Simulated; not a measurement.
# ErIn, PBE: a self-consistent calculation at fixed positions

Program: an electronic-structure code (development build), plane waves with its own PAW datasets. The cell is a known structure type with other elements put in, then strained and with its atoms displaced. It was generated, and needn't be a real material.

## Input

Lengths are in Å, energies in eV and positions fractional. Keys for the starting density, mixing and convergence are left out.

```yaml
crystal:
  lattice:
    - [3.886291, 0.016094, -0.016222]
    - [0.016094, 3.689141, -0.000643]
    - [-0.015418, -0.000611, 3.593649]
  atoms:
    - { symbol: Er, position: [0.053953, 0.009751, 0.027455] }
    - { symbol: In, position: [0.489152, 0.491897, 0.531867] }
kpoints:
  mp_grid: { grid: [5, 5, 5], shift: [0.5, 0.5, 0.0] }
magnetization:
  spin_polarized: false
scf:
  occupations: { method: fermi_dirac }
  lower_state_search: "off"
hamiltonian:
  pseudopotentials: { kind: paw }
  xc: pbe
basis:
  ecutwfc: 420
```

## Result

- Free energy: -17684.8599 eV per cell, -8842.4299 eV per atom (its zero depends on the PAW datasets)
- Energy extrapolated to zero smearing: -17684.5844 eV per cell
- Valence electrons: 35
- k-points at the start of the run: 63
- Spin: not polarised

Electrons near each atom are the smooth valence density's integral over a sphere (radii in Å: Er 1.40, In 1.40). The spheres may overlap, only waves up to 11 Å⁻¹ are summed, and the values aren't ionic charges.

| Atom | Electrons |
|---|---|
| Er 1 | 20.04 |
| In 2 | 11.57 |

Long-wave Fourier components of the smooth valence density, as its integral over the cell times exp(-iG·r), in electrons:

| h k l | d, Å | Re | Im |
|---|---|---|---|
| 1 0 0 | 3.886 | 6.61 | -6.23 |
| 0 1 0 | 3.689 | 7.42 | -1.46 |
| 0 0 1 | 3.594 | 7.30 | -1.02 |
| 1 1 0 | 2.687 | 19.1 | -4.44 |
| 1 -1 0 | 2.664 | 19.6 | -3.55 |
| 1 0 -1 | 2.650 | 19.6 | -0.43 |
| 1 0 1 | 2.627 | 18.1 | -7.36 |
| 0 1 -1 | 2.575 | 19.3 | 3.06 |
| 0 1 1 | 2.574 | 19.1 | -3.99 |
| 1 1 -1 | 2.158 | 6.04 | -4.17 |
| 1 -1 -1 | 2.146 | 6.10 | -2.29 |
| 1 1 1 | 2.146 | 4.27 | -5.65 |
| 1 -1 1 | 2.135 | 4.99 | -3.91 |
| 2 0 0 | 1.943 | 12.2 | -5.64 |

This state isn't known to be the ground state.
